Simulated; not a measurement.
# Zn2Al4Se8, r2SCAN: a self-consistent calculation at fixed positions

Program: an electronic-structure code (development build), plane waves with its own PAW datasets. The cell is a known structure type with other elements put in, at an estimated volume. It was generated, and needn't be a real material.

## Input

Lengths are in Å, energies in eV and positions fractional. Keys for the starting density, mixing and convergence are left out.

```yaml
crystal:
  lattice:
    - [0.0, 5.218174, 5.218174]
    - [5.218174, 0.0, 5.218174]
    - [5.218174, 5.218174, 0.0]
  atoms:
    - { symbol: Zn, position: [0.125, 0.125, 0.125] }
    - { symbol: Zn, position: [0.875, 0.875, 0.875] }
    - { symbol: Al, position: [0.5, 0.5, 0.5] }
    - { symbol: Al, position: [0.0, 0.5, 0.5] }
    - { symbol: Al, position: [0.5, 0.5, 0.0] }
    - { symbol: Al, position: [0.5, 0.0, 0.5] }
    - { symbol: Se, position: [0.25958, 0.25958, 0.25958] }
    - { symbol: Se, position: [0.27874, 0.74042, 0.74042] }
    - { symbol: Se, position: [0.25958, 0.25958, 0.72126] }
    - { symbol: Se, position: [0.74042, 0.27874, 0.74042] }
    - { symbol: Se, position: [0.72126, 0.25958, 0.25958] }
    - { symbol: Se, position: [0.74042, 0.74042, 0.74042] }
    - { symbol: Se, position: [0.25958, 0.72126, 0.25958] }
    - { symbol: Se, position: [0.74042, 0.74042, 0.27874] }
kpoints:
  mp_grid: { grid: [3, 3, 3], shift: [0.0, 0.0, 0.0] }
magnetization:
  spin_polarized: false
scf:
  occupations: { method: fermi_dirac }
  lower_state_search: "off"
hamiltonian:
  pseudopotentials: { kind: paw }
  xc: r2scan
basis:
  ecutwfc: 500
```

## Result

- Free energy: -52651.0692 eV per cell, -3760.7907 eV per atom (its zero depends on the PAW datasets)
- Energy extrapolated to zero smearing: -52651.0692 eV per cell
- Valence electrons: 164
- k-points at the start of the run: 4
- Spin: not polarised

Electrons near each atom are the smooth valence density's integral over a sphere (radii in Å: Zn 1.40, Al 1.40, Se 1.40). The spheres may overlap, only waves up to 11 Å⁻¹ are summed, and the values aren't ionic charges.

| Atom | Electrons |
|---|---|
| Zn 1 | 11.37 |
| Zn 2 | 11.37 |
| Al 3 | 2.24 |
| Al 4 | 2.24 |
| Al 5 | 2.24 |
| Al 6 | 2.24 |
| Se 7 | 15.30 |
| Se 8 | 15.30 |
| Se 9 | 15.30 |
| Se 10 | 15.30 |
| Se 11 | 15.30 |
| Se 12 | 15.30 |
| Se 13 | 15.30 |
| Se 14 | 15.30 |

Long-wave Fourier components of the smooth valence density, as the integral over the cell of the density times exp(-iG·r), in electrons:

| h k l | d, Å | Re | Im |
|---|---|---|---|
| 0 0 1 | 6.025 | 0.96 | 0.00 |
| 0 1 0 | 6.025 | 0.96 | 0.00 |
| 1 0 0 | 6.025 | 0.96 | 0.00 |
| 1 1 1 | 6.025 | -0.96 | 0.00 |
| 0 1 -1 | 3.690 | 19.9 | 0.00 |
| 1 0 -1 | 3.690 | 19.9 | 0.00 |
| 1 1 2 | 3.690 | -19.9 | 0.00 |
| 1 2 1 | 3.690 | -19.9 | 0.00 |
| 1 -1 0 | 3.690 | 19.9 | 0.00 |
| 2 1 1 | 3.690 | -19.9 | 0.00 |
| 0 1 2 | 3.147 | -10.5 | 0.00 |
| 0 2 1 | 3.147 | -10.5 | 0.00 |
| 1 0 2 | 3.147 | -10.5 | 0.00 |
| 1 1 -1 | 3.147 | 10.5 | 0.00 |

This state isn't known to be the ground state.
